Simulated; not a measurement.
# Ge2O4, r2SCAN: a self-consistent calculation at fixed positions

Program: an electronic-structure code (development build), plane waves with its own PAW datasets. The cell matches entry 9016492 of the Crystallography Open Database, at 0.984 times its volume per atom.

## Input

Lengths are in Å, energies in eV and positions fractional. Keys for the starting density, mixing and convergence are left out.

```yaml
crystal:
  lattice:
    - [4.38272235, 0.0, 0.0]
    - [0.0, 4.38272235, 0.0]
    - [0.0, 0.0, 2.84639248]
  atoms:
    - { symbol: Ge, position: [0.0, 0.0, 0.0] }
    - { symbol: Ge, position: [0.5, 0.5, 0.5] }
    - { symbol: O, position: [0.30604, 0.30604, 0.0] }
    - { symbol: O, position: [0.19396, 0.80604, 0.5] }
    - { symbol: O, position: [0.69396, 0.69396, 0.0] }
    - { symbol: O, position: [0.80604, 0.19396, 0.5] }
kpoints:
  mp_grid: { grid: [4, 4, 6], shift: [0.0, 0.0, 0.5] }
magnetization:
  spin_polarized: false
scf:
  occupations: { method: fermi_dirac }
  lower_state_search: "off"
hamiltonian:
  pseudopotentials: { kind: paw }
  xc: r2scan
basis:
  ecutwfc: 500
```

## Result

- Free energy: -10880.6303 eV per cell, -1813.4384 eV per atom (its zero depends on the PAW datasets)
- Energy extrapolated to zero smearing: -10880.6303 eV per cell
- Valence electrons: 52
- k-points at the start of the run: 18
- Spin: not polarised

Electrons near each atom are the smooth valence density's integral over a sphere (radii in Å: Ge 1.40, O 0.95). The spheres may overlap, only waves up to 11 Å⁻¹ are summed, and the values aren't ionic charges.

| Atom | Electrons |
|---|---|
| Ge 1 | 14.62 |
| Ge 2 | 14.62 |
| O 3 | 5.90 |
| O 4 | 5.90 |
| O 5 | 5.90 |
| O 6 | 5.90 |

Long-wave Fourier components of the smooth valence density, as its integral over the cell times exp(-iG·r), in electrons:

| h k l | d, Å | Re | Im |
|---|---|---|---|
| 1 1 0 | 3.099 | 21.3 | 0.00 |
| 1 -1 0 | 3.099 | 21.3 | 0.00 |
| 0 1 1 | 2.387 | 11.4 | 0.00 |
| 0 1 -1 | 2.387 | 11.4 | 0.00 |
| 1 0 1 | 2.387 | 11.4 | 0.00 |
| 1 0 -1 | 2.387 | 11.4 | 0.00 |
| 0 2 0 | 2.191 | 5.31 | 0.00 |
| 2 0 0 | 2.191 | 5.31 | 0.00 |
| 1 1 1 | 2.096 | -11.6 | 0.00 |
| 1 1 -1 | 2.096 | -11.6 | 0.00 |
| 1 -1 1 | 2.096 | 11.6 | 0.00 |
| 1 -1 -1 | 2.096 | 11.6 | 0.00 |
| 1 2 0 | 1.960 | 7.32 | 0.00 |
| 1 -2 0 | 1.960 | -7.32 | 0.00 |

This state isn't known to be the ground state.
